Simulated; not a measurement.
# Li6Tm2, r2SCAN: a self-consistent calculation at fixed positions

Program: an electronic-structure code (development build), plane waves with its own PAW datasets. The cell is a known structure type with other elements put in, at an estimated volume. It was generated, and needn't be a real material.

## Input

Lengths are in Å, energies in eV and positions fractional. Keys for the starting density, mixing and convergence are left out.

```yaml
crystal:
  lattice:
    - [3.80388547, 0.0, 0.0]
    - [0.0, 3.80388547, 0.0]
    - [0.0, 0.0, 7.60777093]
  atoms:
    - { symbol: Li, position: [0.0, 0.5, 0.25] }
    - { symbol: Li, position: [0.0, 0.5, 0.75] }
    - { symbol: Li, position: [0.5, 0.0, 0.25] }
    - { symbol: Li, position: [0.5, 0.0, 0.75] }
    - { symbol: Li, position: [0.5, 0.5, 0.0] }
    - { symbol: Li, position: [0.5, 0.5, 0.5] }
    - { symbol: Tm, position: [0.0, 0.0, 0.0] }
    - { symbol: Tm, position: [0.0, 0.0, 0.5] }
kpoints:
  mp_grid: { grid: [5, 5, 3], shift: [0.5, 0.5, 0.0] }
magnetization:
  spin_polarized: true
scf:
  occupations: { method: fermi_dirac, width: 0.0172 }
hamiltonian:
  pseudopotentials: { kind: paw }
  xc: r2scan
basis:
  ecutwfc: 500
```

## Result

- Free energy: -27069.8300 eV per cell, -3383.7287 eV per atom (its zero depends on the PAW datasets)
- Energy extrapolated to zero smearing: -27069.8213 eV per cell
- Valence electrons: 64
- k-points at the start of the run: 38 (the crystal's symmetry wasn't imposed)
- Spin: collinear
- Total spin moment of the cell: about 6.7 μB

Electrons near each atom are the smooth valence density's integral over a sphere (radii in Å: Li 1.40, Tm 1.40). The spheres may overlap, only waves up to 11 Å⁻¹ are summed, and the values aren't ionic charges. The spin moments are the program's own, from other spheres that don't overlap.

| Atom | Electrons | Spin moment, μB |
|---|---|---|
| Li 1 | 3.19 | 0.18 |
| Li 2 | 3.19 | 0.18 |
| Li 3 | 3.19 | 0.18 |
| Li 4 | 3.19 | 0.18 |
| Li 5 | 3.18 | 0.18 |
| Li 6 | 3.18 | 0.18 |
| Tm 7 | 21.07 | 1.95 |
| Tm 8 | 21.07 | 1.94 |

Long-wave Fourier components of the smooth valence density, as its integral over the cell times exp(-iG·r), in electrons:

| h k l | d, Å | Re | Im |
|---|---|---|---|
| 0 1 0 | 3.804 | 31.0 | 0.00 |
| 1 0 0 | 3.804 | 31.0 | 0.00 |
| 0 0 2 | 3.804 | 31.0 | 0.00 |
| 1 1 0 | 2.690 | 25.9 | 0.00 |
| 1 -1 0 | 2.690 | 25.9 | 0.00 |
| 0 1 2 | 2.690 | 25.8 | 0.00 |
| 0 1 -2 | 2.690 | 25.8 | 0.00 |
| 1 0 2 | 2.690 | 25.9 | 0.00 |
| 1 0 -2 | 2.690 | 25.9 | 0.00 |
| 1 1 2 | 2.196 | 34.3 | 0.00 |
| 1 1 -2 | 2.196 | 34.3 | 0.00 |
| 1 -1 2 | 2.196 | 34.3 | 0.00 |
| 1 -1 -2 | 2.196 | 34.3 | 0.00 |
| 0 2 0 | 1.902 | 30.9 | 0.00 |

This state isn't known to be the ground state. An open f shell has many self-consistent states, and a run often ends in a higher one.
